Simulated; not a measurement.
# Cs4Cl4, r2SCAN: a self-consistent calculation at fixed positions

Program: an electronic-structure code (development build), plane waves with its own PAW datasets. The cell is a slab in vacuum. It was generated, and needn't be a real material.

## Input

Lengths are in Å, energies in eV and positions fractional. Keys for the starting density, mixing and convergence are left out.

```yaml
crystal:
  lattice:
    - [4.29645, 0.0, 0.0]
    - [-0.03151, 4.045946, 0.0]
    - [0.0, 0.0, 30.85923482]
  atoms:
    - { symbol: Cs, position: [0.922872, 0.016214, 0.33280101] }
    - { symbol: Cs, position: [0.017189, 0.059069, 0.46445981] }
    - { symbol: Cs, position: [0.051968, 0.151131, 0.58599538] }
    - { symbol: Cs, position: [0.088985, 0.021252, 0.73464189] }
    - { symbol: Cl, position: [0.458945, 0.537139, 0.26535811] }
    - { symbol: Cl, position: [0.495676, 0.518268, 0.39824319] }
    - { symbol: Cl, position: [0.537406, 0.680279, 0.53558227] }
    - { symbol: Cl, position: [0.613061, 0.55688, 0.66447402] }
kpoints:
  mp_grid: { grid: [4, 5, 1], shift: [0.5, 0.0, 0.0] }
magnetization:
  spin_polarized: false
scf:
  occupations: { method: fermi_dirac }
hamiltonian:
  pseudopotentials: { kind: paw }
  xc: r2scan
basis:
  ecutwfc: 500
```

## Result

- Free energy: -27092.6639 eV per cell, -3386.5830 eV per atom (its zero depends on the PAW datasets)
- Energy extrapolated to zero smearing: -27092.6041 eV per cell
- Valence electrons: 64
- k-points at the start of the run: 10
- Spin: not polarised

Electrons near each atom are the smooth valence density's integral over a sphere (radii in Å: Cs 1.40, Cl 1.28). The spheres may overlap, only waves up to 11 Å⁻¹ are summed, and the values aren't ionic charges.

| Atom | Electrons |
|---|---|
| Cs 1 | 6.68 |
| Cs 2 | 6.69 |
| Cs 3 | 6.70 |
| Cs 4 | 6.67 |
| Cl 5 | 6.08 |
| Cl 6 | 6.22 |
| Cl 7 | 6.25 |
| Cl 8 | 6.19 |

Long-wave Fourier components of the smooth valence density, as its integral over the cell times exp(-iG·r), in electrons:

| h k l | d, Å | Re | Im |
|---|---|---|---|
| 0 0 1 | 30.859 | -38.1 | 0.02 |
| 0 0 2 | 15.430 | -2.84 | 0.66 |
| 0 0 3 | 10.286 | 10.1 | 0.14 |
| 0 0 4 | 7.715 | 4.70 | -2.39 |
| 0 0 5 | 6.172 | -5.43 | 3.28 |
| 0 0 6 | 5.143 | -5.63 | -2.54 |
| 0 0 7 | 4.409 | 6.29 | 1.94 |
| 1 0 0 | 4.296 | -0.68 | 0.70 |
| 1 0 1 | 4.255 | 0.81 | 3.49 |
| 1 0 -1 | 4.255 | -0.75 | -6.82 |
| 1 0 2 | 4.139 | 1.20 | 1.50 |
| 1 0 -2 | 4.139 | 0.79 | 0.20 |
| 0 1 0 | 4.046 | 0.03 | 1.26 |
| 0 1 1 | 4.012 | 0.21 | 3.60 |

This state isn't known to be the ground state.
